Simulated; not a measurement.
# H2Fe2O4, PBEsol with spin-orbit coupling: a self-consistent calculation at fixed positions

Program: an electronic-structure code (development build), plane waves with its own PAW datasets. The cell matches entry 1538421 of the Crystallography Open Database, at 0.965 times its volume per atom.

## Input

Lengths are in Å, energies in eV and positions fractional. Keys for the starting density, mixing and convergence are left out.

```yaml
crystal:
  lattice:
    - [1.51210533, 6.18184238, 0.0]
    - [1.51210533, -6.18184238, 0.0]
    - [0.0, 0.0, -3.82473701]
  atoms:
    - { symbol: H, position: [0.0, 0.0, 0.0] }
    - { symbol: H, position: [0.0, 0.0, 0.5] }
    - { symbol: Fe, position: [0.325, 0.675, 0.75], spin: 4, spin_axis: [0.0, 0.0, -1.0] }
    - { symbol: Fe, position: [0.675, 0.325, 0.25], spin: -4, spin_axis: [0.0, 0.0, -1.0] }
    - { symbol: O, position: [0.706, 0.294, 0.75] }
    - { symbol: O, position: [0.294, 0.706, 0.25] }
    - { symbol: O, position: [0.925, 0.075, 0.75] }
    - { symbol: O, position: [0.075, 0.925, 0.25] }
kpoints:
  mp_grid: { grid: [6, 6, 5], shift: [0.0, 0.0, 0.5] }
magnetization:
  noncollinear: true
  spin_orbit: true
scf:
  occupations: { method: gaussian, width: 0.2903 }
hamiltonian:
  pseudopotentials: { kind: paw_fr }
  xc: pbesol
basis:
  ecutwfc: 420
```

## Result

- Free energy: -11170.9443 eV per cell, -1396.3680 eV per atom (its zero depends on the PAW datasets)
- Energy extrapolated to zero smearing: -11170.8234 eV per cell
- Valence electrons: 58
- k-points at the start of the run: 63
- Spin: spinor wavefunctions
- Total spin moment of the cell: about (0.0, 0.0, 0.0) μB

Electrons near each atom are the smooth valence density's integral over a sphere (radii in Å: H 0.66, Fe 1.40, O 0.95). The spheres may overlap, only waves up to 11 Å⁻¹ are summed, and the values aren't ionic charges. The spin moments are the program's own, under a smooth weight round each atom that overlaps its neighbours', so an atom can show some of a neighbour's spin and they needn't add up to the total.

| Atom | Electrons | Spin moment (x, y, z), μB |
|---|---|---|
| H 1 | 0.62 | 0.00, 0.00, 0.00 |
| H 2 | 0.62 | 0.00, 0.00, 0.00 |
| Fe 3 | 16.13 | 0.00, 0.00, -3.19 |
| Fe 4 | 16.13 | 0.00, 0.00, 3.19 |
| O 5 | 5.66 | 0.00, 0.00, 0.17 |
| O 6 | 5.66 | 0.00, 0.00, -0.17 |
| O 7 | 5.73 | 0.00, 0.00, -0.41 |
| O 8 | 5.73 | 0.00, 0.00, 0.41 |

Long-wave Fourier components of the smooth valence density, as its integral over the cell times exp(-iG·r), in electrons:

| h k l | d, Å | Re | Im |
|---|---|---|---|
| 1 -1 0 | 6.182 | -18.3 | 0.00 |
| 1 -1 1 | 3.252 | -21.6 | 0.00 |
| 1 -1 -1 | 3.252 | 21.6 | 0.00 |
| 2 -2 0 | 3.091 | -4.79 | 0.00 |
| 0 1 0 | 2.938 | -3.65 | 0.00 |
| 1 0 0 | 2.938 | -3.65 | 0.00 |
| 1 -2 0 | 2.438 | 27.0 | 0.00 |
| 2 -1 0 | 2.438 | 27.0 | 0.00 |
| 2 -2 1 | 2.404 | 4.84 | 0.00 |
| 2 -2 -1 | 2.404 | -4.84 | 0.00 |
| 0 1 1 | 2.330 | -6.82 | 0.00 |
| 0 1 -1 | 2.330 | 6.82 | 0.00 |
| 1 0 1 | 2.330 | 6.82 | 0.00 |
| 1 0 -1 | 2.330 | -6.82 | 0.00 |

This state isn't known to be the ground state.
